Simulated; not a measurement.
# HfOs, r2SCAN: a self-consistent calculation at fixed positions

Program: an electronic-structure code (development build), plane waves with its own PAW datasets. The cell is a known structure type with other elements put in, at an estimated volume. It was generated, and needn't be a real material.

## Input

Lengths are in Å, energies in eV and positions fractional. Keys for the starting density, mixing and convergence are left out.

```yaml
crystal:
  lattice:
    - [0.0, 2.437898, 2.437898]
    - [2.437898, 0.0, 2.437898]
    - [2.437898, 2.437898, 0.0]
  atoms:
    - { symbol: Hf, position: [0.0, 0.0, 0.0] }
    - { symbol: Os, position: [0.5, 0.5, 0.5] }
kpoints:
  mp_grid: { grid: [6, 6, 6], shift: [0.0, 0.0, 0.0] }
magnetization:
  spin_polarized: false
scf:
  occupations: { method: fermi_dirac }
  lower_state_search: "off"
hamiltonian:
  pseudopotentials: { kind: paw }
  xc: r2scan
basis:
  ecutwfc: 500
```

## Result

- Free energy: -27127.9937 eV per cell, -13563.9968 eV per atom (its zero depends on the PAW datasets)
- Energy extrapolated to zero smearing: -27127.9752 eV per cell
- Valence electrons: 42
- k-points at the start of the run: 16
- Spin: not polarised

Electrons near each atom are the smooth valence density's integral over a sphere (radii in Å: Hf 1.40, Os 1.40). The spheres may overlap, only waves up to 11 Å⁻¹ are summed, and the values aren't ionic charges.

| Atom | Electrons |
|---|---|
| Hf 1 | 25.16 |
| Os 2 | 15.87 |

Long-wave Fourier components of the smooth valence density, as its integral over the cell times exp(-iG·r), in electrons:

| h k l | d, Å | Re | Im |
|---|---|---|---|
| 0 0 1 | 2.815 | 8.11 | 0.00 |
| 0 1 0 | 2.815 | 8.11 | 0.00 |
| 1 0 0 | 2.815 | 8.11 | 0.00 |
| 1 1 1 | 2.815 | 8.11 | 0.00 |
| 0 1 1 | 2.438 | 22.1 | 0.00 |
| 1 0 1 | 2.438 | 22.1 | 0.00 |
| 1 1 0 | 2.438 | 22.1 | 0.00 |
| 0 1 -1 | 1.724 | 13.7 | 0.00 |
| 1 0 -1 | 1.724 | 13.7 | 0.00 |
| 1 1 2 | 1.724 | 13.7 | 0.00 |
| 1 2 1 | 1.724 | 13.7 | 0.00 |
| 1 -1 0 | 1.724 | 13.7 | 0.00 |
| 2 1 1 | 1.724 | 13.7 | 0.00 |
| 0 1 2 | 1.470 | 5.13 | 0.00 |

This state isn't known to be the ground state.
